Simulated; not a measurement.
# AgS, LDA: a self-consistent calculation at fixed positions

Program: an electronic-structure code (development build), plane waves with its own PAW datasets. The system is an isolated atom, molecule or cluster in a periodic box.

## Input

Lengths are in Å, energies in eV and positions fractional. Keys for the starting density, mixing and convergence are left out.

```yaml
crystal:
  lattice:
    - [11.343046, 0.0, 0.0]
    - [0.0, 13.778723, 0.0]
    - [0.0, 0.0, 11.185485]
  atoms:
    - { symbol: Ag, position: [0.195725, 0.762992, 0.286251] }
    - { symbol: S, position: [0.286496, 0.89829, 0.464302] }
kpoints:
  mp_grid: { grid: [1, 1, 1], shift: [0.0, 0.0, 0.0] }
magnetization:
  spin_polarized: false
scf:
  occupations: { method: gaussian, width: 0.0711 }
  lower_state_search: "off"
hamiltonian:
  pseudopotentials: { kind: paw }
  xc: lda
basis:
  ecutwfc: 420
```

## Result

- Free energy: -8321.9046 eV per cell, -4160.9523 eV per atom (its zero depends on the PAW datasets)
- Energy extrapolated to zero smearing: -8321.8727 eV per cell
- Valence electrons: 25
- k-points at the start of the run: 1
- Spin: not polarised

Electrons near each atom are the smooth valence density's integral over a sphere (radii in Å: Ag 1.40, S 1.32). The spheres may overlap, only waves up to 11 Å⁻¹ are summed, and the values aren't ionic charges.

| Atom | Electrons |
|---|---|
| Ag 1 | 17.73 |
| S 2 | 4.80 |

Long-wave Fourier components of the smooth valence density, as its integral over the cell times exp(-iG·r), in electrons:

| h k l | d, Å | Re | Im |
|---|---|---|---|
| 0 1 0 | 13.779 | 6.35 | 21.9 |
| 1 0 0 | 11.343 | 4.72 | -22.8 |
| 0 0 1 | 11.185 | -9.87 | -19.0 |
| 1 1 0 | 8.757 | 19.5 | -0.65 |
| 1 -1 0 | 8.757 | -20.5 | -10.9 |
| 0 1 1 | 8.684 | 13.3 | -9.82 |
| 0 1 -1 | 8.684 | -22.7 | -4.85 |
| 1 0 1 | 7.965 | -17.5 | 3.59 |
| 1 0 -1 | 7.965 | 17.2 | 14.4 |
| 1 1 1 | 6.895 | -2.74 | -13.0 |
| 1 1 -1 | 6.895 | -9.03 | 20.4 |
| 1 -1 1 | 6.895 | -0.17 | 21.1 |
| 1 -1 -1 | 6.895 | 15.2 | -11.3 |
| 0 2 0 | 6.889 | -15.5 | 7.90 |

This state isn't known to be the ground state.
